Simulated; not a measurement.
# Ge4Gd4Ni4, a composed functional: a self-consistent calculation at fixed positions

Program: an electronic-structure code (development build), plane waves with its own PAW datasets. The cell is a known structure type with other elements put in, at an estimated volume. It was generated, and needn't be a real material.

## Input

Lengths are in Å, energies in eV and positions fractional. Keys for the starting density, mixing and convergence are left out.

```yaml
crystal:
  lattice:
    - [6.949818, 0.0, 0.0]
    - [0.0, 4.302222, 0.0]
    - [0.0, 0.0, 7.378119]
  atoms:
    - { symbol: Ge, position: [0.301, 0.25, 0.41] }
    - { symbol: Ge, position: [0.199, 0.75, 0.91] }
    - { symbol: Ge, position: [0.801, 0.25, 0.09] }
    - { symbol: Ge, position: [0.699, 0.75, 0.59] }
    - { symbol: Gd, position: [0.0, 0.25, 0.7] }
    - { symbol: Gd, position: [0.5, 0.75, 0.2] }
    - { symbol: Gd, position: [0.5, 0.25, 0.8] }
    - { symbol: Gd, position: [0.0, 0.75, 0.3] }
    - { symbol: Ni, position: [0.199, 0.25, 0.09] }
    - { symbol: Ni, position: [0.301, 0.75, 0.59] }
    - { symbol: Ni, position: [0.699, 0.25, 0.41] }
    - { symbol: Ni, position: [0.801, 0.75, 0.91] }
kpoints:
  mp_grid: { grid: [3, 4, 3], shift: [0.5, 0.0, 0.5] }
magnetization:
  spin_polarized: false
scf:
  occupations: { method: fermi_dirac }
  lower_state_search: "off"
hamiltonian:
  pseudopotentials: { kind: paw }
  xc: { exchange: b88, correlation: lda }
basis:
  ecutwfc: 420
```

## Result

- Free energy: -78598.9321 eV per cell, -6549.9110 eV per atom (its zero depends on the PAW datasets)
- Energy extrapolated to zero smearing: -78598.0012 eV per cell
- Valence electrons: 200
- k-points at the start of the run: 12
- Spin: not polarised

Electrons near each atom are the smooth valence density's integral over a sphere (radii in Å: Ge 1.40, Gd 1.40, Ni 1.38). The spheres may overlap, only waves up to 11 Å⁻¹ are summed, and the values aren't ionic charges.

| Atom | Electrons |
|---|---|
| Ge 1 | 13.23 |
| Ge 2 | 13.23 |
| Ge 3 | 13.23 |
| Ge 4 | 13.23 |
| Gd 5 | 15.98 |
| Gd 6 | 15.98 |
| Gd 7 | 15.98 |
| Gd 8 | 15.98 |
| Ni 9 | 17.75 |
| Ni 10 | 17.75 |
| Ni 11 | 17.75 |
| Ni 12 | 17.75 |

Long-wave Fourier components of the smooth valence density, as its integral over the cell times exp(-iG·r), in electrons:

| h k l | d, Å | Re | Im |
|---|---|---|---|
| 1 0 1 | 5.059 | 12.3 | 0.00 |
| 1 0 -1 | 5.059 | 12.3 | 0.00 |
| 0 1 1 | 3.716 | -8.29 | 0.00 |
| 0 1 -1 | 3.716 | 8.29 | 0.00 |
| 0 0 2 | 3.689 | 3.89 | 0.00 |
| 2 0 0 | 3.475 | -33.4 | 0.00 |
| 1 1 1 | 3.277 | -12.9 | 0.00 |
| 1 1 -1 | 3.277 | -12.9 | 0.00 |
| 1 -1 1 | 3.277 | 12.9 | 0.00 |
| 1 -1 -1 | 3.277 | 12.9 | 0.00 |
| 1 0 2 | 3.259 | -13.8 | 0.00 |
| 1 0 -2 | 3.259 | 13.8 | 0.00 |
| 2 0 1 | 3.144 | -5.05 | 0.00 |
| 2 0 -1 | 3.144 | 5.05 | 0.00 |

A later search on this cell and these settings reached a state 24 meV per atom lower, so the state above isn't the ground state.
